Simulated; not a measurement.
# Ge2Fe2O6, r2SCAN: a self-consistent calculation at fixed positions

Program: an electronic-structure code (development build), plane waves with its own PAW datasets. The cell is a slab in vacuum. It was generated, and needn't be a real material.

## Input

Lengths are in Å, energies in eV and positions fractional. Keys for the starting density, mixing and convergence are left out.

```yaml
crystal:
  lattice:
    - [5.196225, 0.0, 0.0]
    - [-2.636101, 4.382734, 0.0]
    - [0.0, 0.0, 20.58308963]
  atoms:
    - { symbol: Ge, position: [0.676043, 0.304077, 0.58703965] }
    - { symbol: Ge, position: [0.350528, 0.623743, 0.48337333] }
    - { symbol: Fe, position: [0.994537, 0.958267, 0.52056512] }
    - { symbol: Fe, position: [0.6871, 0.315605, 0.41296036] }
    - { symbol: O, position: [0.119859, 0.304475, 0.55747403] }
    - { symbol: O, position: [0.645946, 0.701046, 0.56510445] }
    - { symbol: O, position: [0.248371, 0.83984, 0.56204803] }
    - { symbol: O, position: [0.340113, 0.177984, 0.45583399] }
    - { symbol: O, position: [0.91812, 0.647019, 0.4536171] }
    - { symbol: O, position: [0.79701, 0.057766, 0.45356732] }
kpoints:
  mp_grid: { grid: [4, 4, 1], shift: [0.0, 0.0, 0.0] }
magnetization:
  spin_polarized: false
scf:
  occupations: { method: fermi_dirac }
  lower_state_search: "off"
hamiltonian:
  pseudopotentials: { kind: paw }
  xc: r2scan
efield:
  axis: 3
  dipole_correction: true
  amplitude: 0.257
basis:
  ecutwfc: 500
```

## Result

- Free energy: -20977.8044 eV per cell, -2097.7804 eV per atom (its zero depends on the PAW datasets)
- Energy extrapolated to zero smearing: -20977.6544 eV per cell
- Valence electrons: 96
- k-points at the start of the run: 10
- Spin: not polarised

Electrons near each atom are the smooth valence density's integral over a sphere (radii in Å: Ge 1.40, Fe 1.40, O 0.95). The spheres may overlap, only waves up to 11 Å⁻¹ are summed, and the values aren't ionic charges.

| Atom | Electrons |
|---|---|
| Ge 1 | 12.28 |
| Ge 2 | 12.66 |
| Fe 3 | 17.17 |
| Fe 4 | 16.56 |
| O 5 | 5.66 |
| O 6 | 5.61 |
| O 7 | 5.56 |
| O 8 | 5.61 |
| O 9 | 5.67 |
| O 10 | 5.60 |

Long-wave Fourier components of the smooth valence density, as its integral over the cell times exp(-iG·r), in electrons:

| h k l | d, Å | Re | Im |
|---|---|---|---|
| 0 0 1 | 20.583 | -88.6 | 1.22 |
| 0 0 2 | 10.291 | 68.6 | -2.08 |
| 0 0 3 | 6.861 | -41.8 | 2.27 |
| 0 0 4 | 5.146 | 15.1 | -1.67 |
| 1 -1 0 | 4.487 | -1.29 | -10.2 |
| 1 0 0 | 4.453 | 0.51 | 12.1 |
| 1 -1 1 | 4.384 | -2.63 | 10.8 |
| 1 -1 -1 | 4.384 | 1.03 | 4.64 |
| 0 1 0 | 4.383 | -0.67 | -9.19 |
| 1 0 1 | 4.352 | 1.01 | -7.45 |
| 1 0 -1 | 4.352 | -4.51 | -10.5 |
| 0 1 1 | 4.287 | -3.48 | 8.22 |
| 0 1 -1 | 4.287 | 2.59 | 4.34 |
| 0 0 5 | 4.117 | 5.71 | 0.39 |

This state isn't known to be the ground state.
